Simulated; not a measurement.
# AgFeO2, a composed functional: a self-consistent calculation at fixed positions

Program: an electronic-structure code (development build), plane waves with its own PAW datasets. The cell is a known structure type with other elements put in, then strained and with its atoms displaced. It was generated, and needn't be a real material.

## Input

Lengths are in Å, energies in eV and positions fractional. Keys for the starting density, mixing and convergence are left out.

```yaml
crystal:
  lattice:
    - [0.76266, -2.911849, -0.029243]
    - [0.703778, -1.407756, -2.554414]
    - [5.719859, 2.869426, 0.147234]
  atoms:
    - { symbol: Ag, position: [0.998528, 0.989111, 0.984896] }
    - { symbol: Fe, position: [0.962364, 0.504942, 0.490055], spin: 4.0 }
    - { symbol: O, position: [0.238702, 0.89239, 0.318433] }
    - { symbol: O, position: [0.822502, 0.092004, 0.661773] }
kpoints:
  mp_grid: { grid: [7, 7, 3], shift: [0, 0, 0] }
magnetization:
  spin_polarized: true
scf:
  occupations: { method: fermi_dirac }
hamiltonian:
  pseudopotentials: { kind: paw }
  xc: { exchange: pbe, correlation: pbe, exx: { coeff: 0.289 } }
basis:
  ecutwfc: 420
```

## Result

- Free energy: -13206.7104 eV per cell, -3301.6776 eV per atom (its zero depends on the PAW datasets)
- Energy extrapolated to zero smearing: -13206.7104 eV per cell
- Valence electrons: 47
- k-points at the start of the run: 74
- Spin: collinear
- Total spin moment of the cell: about 5.0 μB

Electrons near each atom are the smooth valence density's integral over a sphere (radii in Å: Ag 1.40, Fe 1.40, O 0.95). The spheres may overlap, only waves up to 11 Å⁻¹ are summed, and the values aren't ionic charges. The spin moments are the program's own, from other spheres that don't overlap.

| Atom | Electrons | Spin moment, μB |
|---|---|---|
| Ag 1 | 18.23 | 0.02 |
| Fe 2 | 15.89 | 3.98 |
| O 3 | 5.78 | 0.30 |
| O 4 | 5.80 | 0.29 |

Long-wave Fourier components of the smooth valence density, as its integral over the cell times exp(-iG·r), in electrons:

| h k l | d, Å | Re | Im |
|---|---|---|---|
| 0 0 1 | 6.227 | -2.71 | 0.38 |
| 0 0 2 | 3.113 | 19.0 | 3.24 |
| 1 1 0 | 2.598 | 7.46 | -2.12 |
| 0 1 0 | 2.546 | 7.39 | 1.38 |
| 1 0 -1 | 2.530 | 6.62 | -4.14 |
| 1 1 -1 | 2.519 | 22.3 | 0.93 |
| 1 0 0 | 2.499 | 22.5 | 2.04 |
| 0 1 1 | 2.448 | 21.3 | 2.15 |
| 1 1 1 | 2.292 | 12.2 | 4.74 |
| 0 1 -1 | 2.274 | 12.7 | -1.05 |
| 1 0 -2 | 2.214 | 12.2 | 1.36 |
| 1 0 1 | 2.154 | -5.75 | -0.81 |
| 1 1 -2 | 2.139 | -5.79 | -0.06 |
| 0 1 2 | 2.081 | -5.91 | 0.43 |

This state isn't known to be the ground state.
